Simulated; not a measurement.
# NaScSe2, PBE: a self-consistent calculation at fixed positions

Program: an electronic-structure code (development build), plane waves with its own PAW datasets. The cell matches entry 7062019 of the Crystallography Open Database, at 1.020 times its volume per atom.

## Input

Lengths are in Å, energies in eV and positions fractional. Keys for the starting density, mixing and convergence are left out.

```yaml
crystal:
  lattice:
    - [1.97239, 3.416279, 0.0]
    - [-1.97239, 3.416279, 0.0]
    - [0.0, -2.277516, 6.947899]
  atoms:
    - { symbol: Na, position: [0.0, 0.0, 0.0] }
    - { symbol: Sc, position: [0.5, 0.5, 0.5] }
    - { symbol: Se, position: [0.23958, 0.23958, 0.71874] }
    - { symbol: Se, position: [0.76042, 0.76042, 0.28126] }
kpoints:
  mp_grid: { grid: [5, 5, 3], shift: [0.0, 0.0, 0.0] }
magnetization:
  spin_polarized: false
scf:
  occupations: { method: fermi_dirac }
  lower_state_search: "off"
hamiltonian:
  pseudopotentials: { kind: paw }
  xc: pbe
basis:
  ecutwfc: 420
```

## Result

- Free energy: -14566.7327 eV per cell, -3641.6832 eV per atom (its zero depends on the PAW datasets)
- Energy extrapolated to zero smearing: -14566.7325 eV per cell
- Valence electrons: 52
- k-points at the start of the run: 24
- Spin: not polarised

Electrons near each atom are the smooth valence density's integral over a sphere (radii in Å: Na 1.40, Sc 1.40, Se 1.40). The spheres may overlap, only waves up to 11 Å⁻¹ are summed, and the values aren't ionic charges.

| Atom | Electrons |
|---|---|
| Na 1 | 8.25 |
| Sc 2 | 9.45 |
| Se 3 | 15.12 |
| Se 4 | 15.12 |

Long-wave Fourier components of the smooth valence density, as its integral over the cell times exp(-iG·r), in electrons:

| h k l | d, Å | Re | Im |
|---|---|---|---|
| 0 0 1 | 6.948 | -7.10 | 0.00 |
| 0 0 2 | 3.474 | -8.07 | 0.00 |
| 0 1 0 | 3.371 | 1.65 | 0.00 |
| 1 1 -1 | 3.371 | 1.65 | 0.00 |
| 1 0 0 | 3.371 | 1.65 | 0.00 |
| 0 1 -1 | 3.246 | -9.29 | 0.00 |
| 1 1 0 | 3.246 | -9.29 | 0.00 |
| 1 0 -1 | 3.246 | -9.29 | 0.00 |
| 0 1 1 | 2.857 | 32.9 | 0.00 |
| 1 1 -2 | 2.857 | 32.9 | 0.00 |
| 1 0 1 | 2.857 | 32.9 | 0.00 |
| 0 1 -2 | 2.642 | 7.13 | 0.00 |
| 1 1 1 | 2.642 | 7.13 | 0.00 |
| 1 0 -2 | 2.642 | 7.13 | 0.00 |

This state isn't known to be the ground state.
